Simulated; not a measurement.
# Ba2Ni3Br2O4, a composed functional: a self-consistent calculation at fixed positions

Program: an electronic-structure code (development build), plane waves with its own PAW datasets. The cell is a known structure type with other elements put in, then strained and with its atoms displaced. It was generated, and needn't be a real material.

## Input

Lengths are in Å, energies in eV and positions fractional. Keys for the starting density, mixing and convergence are left out.

```yaml
crystal:
  lattice:
    - [-0.15888, 5.498216, -0.174503]
    - [5.482741, -0.15888, -0.012729]
    - [2.678656, 2.898964, -7.505894]
  atoms:
    - { symbol: Ba, position: [0.353365, 0.374278, 0.276497] }
    - { symbol: Ba, position: [0.632233, 0.636454, 0.739466] }
    - { symbol: Ni, position: [0.494003, 0.008425, 0.993034] }
    - { symbol: Ni, position: [0.986773, 0.501076, 0.005312] }
    - { symbol: Ni, position: [0.986021, 0.981319, 0.00148] }
    - { symbol: Br, position: [0.750243, 0.236631, 0.489241] }
    - { symbol: Br, position: [0.260705, 0.770109, 0.482649] }
    - { symbol: O, position: [0.253031, 0.250843, 0.002407] }
    - { symbol: O, position: [0.253448, 0.736369, 0.998115] }
    - { symbol: O, position: [0.739008, 0.752099, 0.993325] }
    - { symbol: O, position: [0.734789, 0.237202, 0.00621] }
kpoints:
  mp_grid: { grid: [4, 4, 3], shift: [0.5, 0.5, 0.5] }
magnetization:
  spin_polarized: false
scf:
  occupations: { method: fermi_dirac }
  lower_state_search: "off"
hamiltonian:
  pseudopotentials: { kind: paw }
  xc:
    exchange: { pbe: { weight: 1.0, kappa: 1.222, mu: 0.2256 } }
    correlation: lyp
basis:
  ecutwfc: 420
```

## Result

- Free energy: -37321.5777 eV per cell, -3392.8707 eV per atom (its zero depends on the PAW datasets)
- Energy extrapolated to zero smearing: -37321.4567 eV per cell
- Valence electrons: 112
- k-points at the start of the run: 24
- Spin: not polarised

Electrons near each atom are the smooth valence density's integral over a sphere (radii in Å: Ba 1.40, Ni 1.38, Br 1.40, O 0.95). The spheres may overlap, only waves up to 11 Å⁻¹ are summed, and the values aren't ionic charges.

| Atom | Electrons |
|---|---|
| Ba 1 | 7.39 |
| Ba 2 | 7.39 |
| Ni 3 | 18.18 |
| Ni 4 | 17.94 |
| Ni 5 | 17.92 |
| Br 6 | 6.17 |
| Br 7 | 6.18 |
| O 8 | 5.65 |
| O 9 | 5.69 |
| O 10 | 5.70 |
| O 11 | 5.68 |

Long-wave Fourier components of the smooth valence density, as its integral over the cell times exp(-iG·r), in electrons:

| h k l | d, Å | Re | Im |
|---|---|---|---|
| 0 0 1 | 7.401 | 60.0 | -0.99 |
| 1 0 1 | 5.250 | 5.89 | 0.74 |
| 0 1 1 | 5.148 | 5.98 | 2.84 |
| 0 1 0 | 5.123 | 8.14 | 1.40 |
| 1 0 0 | 5.040 | 6.16 | 1.71 |
| 1 -1 0 | 3.992 | -13.3 | -1.40 |
| 1 0 2 | 3.788 | 21.7 | -1.07 |
| 1 1 1 | 3.767 | -13.5 | 1.95 |
| 0 0 2 | 3.701 | 62.5 | 2.39 |
| 0 1 2 | 3.679 | 21.8 | 2.03 |
| 0 1 -1 | 3.652 | 21.5 | 0.29 |
| 1 -1 1 | 3.575 | -7.27 | -1.73 |
| 1 0 -1 | 3.558 | 21.2 | 3.78 |
| 1 -1 -1 | 3.456 | -8.28 | -3.14 |

This state isn't known to be the ground state.
